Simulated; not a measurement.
# Cu6As2, PBE0: a self-consistent calculation at fixed positions

Program: an electronic-structure code (development build), plane waves with its own PAW datasets. The cell is a known structure type with other elements put in, at an estimated volume. It was generated, and needn't be a real material.

## Input

Lengths are in Å, energies in eV and positions fractional. Keys for the starting density, mixing and convergence are left out.

```yaml
crystal:
  lattice:
    - [4.193325, 0.0, 0.0]
    - [-2.096663, 3.63153, 0.0]
    - [0.0, 0.0, 7.363938]
  atoms:
    - { symbol: Cu, position: [0.0, 0.0, 0.2] }
    - { symbol: Cu, position: [0.0, 0.0, 0.8] }
    - { symbol: As, position: [0.3333, 0.6667, 0.29] }
    - { symbol: As, position: [0.6667, 0.3333, 0.71] }
    - { symbol: Cu, position: [0.3333, 0.6667, 0.58] }
    - { symbol: Cu, position: [0.6667, 0.3333, 0.42] }
    - { symbol: Cu, position: [0.3333, 0.6667, 0.96] }
    - { symbol: Cu, position: [0.6667, 0.3333, 0.04] }
kpoints:
  mp_grid: { grid: [3, 3, 2], shift: [0, 0, 0] }
magnetization:
  spin_polarized: false
scf:
  occupations: { method: cold, width: 0.2136 }
hamiltonian:
  pseudopotentials: { kind: paw }
  xc: pbe0
basis:
  ecutwfc: 420
```

## Result

The hybrid ran on the mesh above. Its free energy and density were then corrected to a 5×5×3 mesh, by adding the change that a PBE run showed between the two meshes.

- Free energy: -49459.3894 eV per cell, -6182.4237 eV per atom (its zero depends on the PAW datasets)
- Valence electrons: 144
- k-points at the start of the run: 8
- Spin: not polarised

Electrons near each atom are the smooth valence density's integral over a sphere (radii in Å: Cu 1.40, As 1.40). The spheres may overlap, only waves up to 11 Å⁻¹ are summed, and the values aren't ionic charges.

| Atom | Electrons |
|---|---|
| Cu 1 | 18.60 |
| Cu 2 | 18.60 |
| As 3 | 14.56 |
| As 4 | 14.56 |
| Cu 5 | 18.84 |
| Cu 6 | 18.84 |
| Cu 7 | 18.65 |
| Cu 8 | 18.65 |

Long-wave Fourier components of the smooth valence density, as the integral over the cell of the density times exp(-iG·r), in electrons:

| h k l | d, Å | Re | Im |
|---|---|---|---|
| 0 0 1 | 7.364 | 7.60 | 0.00 |
| 0 0 2 | 3.682 | -0.63 | 0.00 |
| 0 1 0 | 3.631 | -11.2 | 0.00 |
| 1 0 0 | 3.631 | -11.2 | 0.00 |
| 1 -1 0 | 3.631 | -11.2 | 0.00 |
| 0 1 1 | 3.257 | 9.25 | 0.00 |
| 0 1 -1 | 3.257 | 11.9 | 0.00 |
| 1 0 1 | 3.257 | 11.9 | 0.00 |
| 1 0 -1 | 3.257 | 9.25 | 0.00 |
| 1 -1 1 | 3.257 | 9.25 | 0.00 |
| 1 -1 -1 | 3.257 | 11.9 | 0.00 |
| 0 1 2 | 2.586 | -32.3 | 0.00 |
| 0 1 -2 | 2.586 | -34.2 | 0.00 |
| 1 0 2 | 2.586 | -34.2 | 0.00 |

This state isn't known to be the ground state.
